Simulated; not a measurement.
# Pb2Sc2I4Br2, a composed functional: a self-consistent calculation at fixed positions

Program: an electronic-structure code (development build), plane waves with its own PAW datasets. The cell is a known structure type with other elements put in, then strained and with its atoms displaced. It was generated, and needn't be a real material.

## Input

Lengths are in Å, energies in eV and positions fractional. Keys for the starting density, mixing and convergence are left out.

```yaml
crystal:
  lattice:
    - [5.43743, -0.000404, -0.000503]
    - [-0.00109, 14.676197, -0.001606]
    - [-0.197307, -0.000526, 4.938927]
  atoms:
    - { symbol: Pb, position: [0.002041, 0.00035, 0.499861] }
    - { symbol: Pb, position: [0.998825, 0.494488, 0.502652] }
    - { symbol: Sc, position: [0.362598, 0.245188, 0.520351] }
    - { symbol: Sc, position: [0.639867, 0.754143, 0.501933] }
    - { symbol: I, position: [0.996255, 0.140338, 0.049323] }
    - { symbol: I, position: [0.995026, 0.652261, 0.978903] }
    - { symbol: I, position: [0.000634, 0.859888, 0.005687] }
    - { symbol: I, position: [0.004331, 0.357792, 0.003614] }
    - { symbol: Br, position: [0.510193, 0.0045, 0.500619] }
    - { symbol: Br, position: [0.487676, 0.501845, 0.483367] }
kpoints:
  mp_grid: { grid: [4, 2, 4], shift: [0.0, 0.5, 0.5] }
magnetization:
  spin_polarized: false
scf:
  occupations: { method: fermi_dirac }
  lower_state_search: "off"
hamiltonian:
  pseudopotentials: { kind: paw }
  xc: { exchange: rpbe, correlation: pbe }
basis:
  ecutwfc: 420
```

## Result

- Free energy: -63790.9707 eV per cell, -6379.0971 eV per atom (its zero depends on the PAW datasets)
- Energy extrapolated to zero smearing: -63790.7162 eV per cell
- Valence electrons: 132
- k-points at the start of the run: 16
- Spin: not polarised

Electrons near each atom are the smooth valence density's integral over a sphere (radii in Å: Pb 1.40, Sc 1.40, I 1.40, Br 1.40). The spheres may overlap, only waves up to 11 Å⁻¹ are summed, and the values aren't ionic charges.

| Atom | Electrons |
|---|---|
| Pb 1 | 11.97 |
| Pb 2 | 11.94 |
| Sc 3 | 9.20 |
| Sc 4 | 9.20 |
| I 5 | 15.11 |
| I 6 | 15.10 |
| I 7 | 15.11 |
| I 8 | 15.10 |
| Br 9 | 6.17 |
| Br 10 | 6.16 |

Long-wave Fourier components of the smooth valence density, as its integral over the cell times exp(-iG·r), in electrons:

| h k l | d, Å | Re | Im |
|---|---|---|---|
| 0 1 0 | 14.676 | 1.76 | 0.01 |
| 0 2 0 | 7.338 | 3.30 | 0.76 |
| 1 0 0 | 5.433 | 57.4 | 0.30 |
| 1 -1 0 | 5.095 | 14.2 | 0.33 |
| 1 1 0 | 5.095 | -12.8 | 0.96 |
| 0 0 1 | 4.939 | 6.07 | -2.34 |
| 0 3 0 | 4.892 | 0.03 | -3.77 |
| 0 1 -1 | 4.681 | 3.67 | 4.68 |
| 0 1 1 | 4.681 | -3.51 | -2.06 |
| 1 -2 0 | 4.367 | 8.11 | -1.86 |
| 1 2 0 | 4.366 | 8.89 | 1.22 |
| 0 2 -1 | 4.098 | -22.7 | 1.94 |
| 0 2 1 | 4.097 | -25.6 | -0.12 |
| 1 0 -1 | 3.730 | 45.4 | 3.11 |

This state isn't known to be the ground state.
